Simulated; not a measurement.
# AgMgSb, PBE: a self-consistent calculation at fixed positions

Program: an electronic-structure code (development build), plane waves with its own PAW datasets. The cell is strained, with displaced atoms. It was generated, and needn't be a real material.

## Input

Lengths are in Å, energies in eV and positions fractional. Keys for the starting density, mixing and convergence are left out.

```yaml
crystal:
  lattice:
    - [-0.024352, 3.383898, 3.275612]
    - [3.417745, -0.013312, 3.264571]
    - [3.418671, 3.373783, -0.014238]
  atoms:
    - { symbol: Ag, position: [0.186137, 0.319049, 0.262389] }
    - { symbol: Mg, position: [0.500995, 0.499142, 0.518102] }
    - { symbol: Sb, position: [0.986295, 0.053708, 0.929907] }
kpoints:
  mp_grid: { grid: [5, 5, 5], shift: [0.5, 0.0, 0.5] }
magnetization:
  spin_polarized: false
scf:
  occupations: { method: fermi_dirac }
  lower_state_search: "off"
hamiltonian:
  pseudopotentials: { kind: paw }
  xc: pbe
basis:
  ecutwfc: 420
```

## Result

- Free energy: -15999.2423 eV per cell, -5333.0808 eV per atom (its zero depends on the PAW datasets)
- Energy extrapolated to zero smearing: -15999.2323 eV per cell
- Valence electrons: 44
- k-points at the start of the run: 63
- Spin: not polarised

Electrons near each atom are the smooth valence density's integral over a sphere (radii in Å: Ag 1.40, Mg 1.40, Sb 1.40). The spheres may overlap, only waves up to 11 Å⁻¹ are summed, and the values aren't ionic charges.

| Atom | Electrons |
|---|---|
| Ag 1 | 18.16 |
| Mg 2 | 8.79 |
| Sb 3 | 13.12 |

Long-wave Fourier components of the smooth valence density, as the integral over the cell of the density times exp(-iG·r), in electrons:

| h k l | d, Å | Re | Im |
|---|---|---|---|
| 1 0 0 | 3.900 | 8.64 | -12.6 |
| 0 0 1 | 3.885 | 0.79 | -9.19 |
| 0 1 0 | 3.883 | -3.90 | -16.9 |
| 1 1 1 | 3.863 | 4.35 | 17.5 |
| 0 1 1 | 3.430 | 5.18 | 6.96 |
| 1 0 1 | 3.385 | 2.79 | -0.37 |
| 1 1 0 | 3.277 | 3.11 | -1.93 |
| 1 -1 0 | 2.418 | 19.9 | 10.6 |
| 1 1 2 | 2.401 | 22.1 | 0.77 |
| 1 0 -1 | 2.378 | 22.0 | 3.00 |
| 1 2 1 | 2.361 | 21.9 | -7.00 |
| 0 1 -1 | 2.356 | 20.8 | -7.65 |
| 2 1 1 | 2.353 | 22.7 | 4.04 |
| 1 -1 -1 | 2.065 | -6.67 | 4.57 |

This state isn't known to be the ground state.
